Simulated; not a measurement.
# S2TlCo2, r2SCAN with spin-orbit coupling: a self-consistent calculation at fixed positions

Program: an electronic-structure code (development build), plane waves with its own PAW datasets. The cell is strained, with displaced atoms. It was generated, and needn't be a real material.

## Input

Lengths are in Å, energies in eV and positions fractional. Keys for the starting density, mixing and convergence are left out.

```yaml
crystal:
  lattice:
    - [-0.053803, 3.847091, 0.055076]
    - [3.780012, -0.053803, -0.028654]
    - [1.912722, 1.801274, -6.533023]
  atoms:
    - { symbol: S, position: [0.341461, 0.35348, 0.321121] }
    - { symbol: S, position: [0.643404, 0.682328, 0.685068] }
    - { symbol: Tl, position: [0.990146, 0.965299, 0.002232] }
    - { symbol: Co, position: [0.753864, 0.277147, 0.506882], spin: 3, spin_axis: [0.27163, 0.25581, -0.92778] }
    - { symbol: Co, position: [0.255294, 0.783828, 0.482189], spin: 3, spin_axis: [0.27163, 0.25581, -0.92778] }
kpoints:
  mp_grid: { grid: [5, 5, 3], shift: [0.5, 0.5, 0.0] }
magnetization:
  noncollinear: true
  spin_orbit: true
scf:
  occupations: { method: fermi_dirac }
hamiltonian:
  pseudopotentials: { kind: paw_fr }
  xc: r2scan
basis:
  ecutwfc: 500
```

## Result

- Free energy: -23498.5167 eV per cell, -4699.7033 eV per atom (its zero depends on the PAW datasets)
- Energy extrapolated to zero smearing: -23498.4640 eV per cell
- Valence electrons: 59
- k-points at the start of the run: 75
- Spin: spinor wavefunctions
- Total spin moment of the cell: about (1.1, 1.0, -3.7) μB

Electrons near each atom are the smooth valence density's integral over a sphere (radii in Å: S 1.32, Tl 1.40, Co 1.39). The spheres may overlap, only waves up to 11 Å⁻¹ are summed, and the values aren't ionic charges. The spin moments are the program's own, under a smooth weight round each atom that overlaps its neighbours', so an atom can show some of a neighbour's spin and they needn't add up to the total.

| Atom | Electrons | Spin moment (x, y, z), μB |
|---|---|---|
| S 1 | 5.68 | 0.06, 0.05, -0.19 |
| S 2 | 5.55 | 0.05, 0.05, -0.17 |
| Tl 3 | 11.16 | 0.00, 0.00, -0.01 |
| Co 4 | 16.99 | 0.48, 0.45, -1.65 |
| Co 5 | 17.04 | 0.47, 0.44, -1.60 |

Long-wave Fourier components of the smooth valence density, as the integral over the cell of the density times exp(-iG·r), in electrons:

| h k l | d, Å | Re | Im |
|---|---|---|---|
| 0 0 1 | 6.544 | -24.5 | -1.15 |
| 1 0 0 | 3.718 | 4.11 | 0.32 |
| 1 0 1 | 3.661 | 2.78 | 0.28 |
| 0 1 1 | 3.644 | 5.69 | 1.93 |
| 0 1 0 | 3.616 | 5.06 | 2.05 |
| 0 0 2 | 3.272 | 29.4 | 1.72 |
| 1 0 -1 | 2.926 | 13.6 | 0.72 |
| 0 1 2 | 2.877 | 7.92 | 0.92 |
| 1 0 2 | 2.844 | 14.9 | 0.40 |
| 0 1 -1 | 2.836 | 8.62 | 1.59 |
| 1 -1 0 | 2.733 | -13.1 | -4.14 |
| 1 1 1 | 2.658 | -13.1 | 5.58 |
| 1 -1 -1 | 2.550 | 27.2 | 1.92 |
| 1 -1 1 | 2.495 | 25.9 | 3.24 |

This state isn't known to be the ground state.
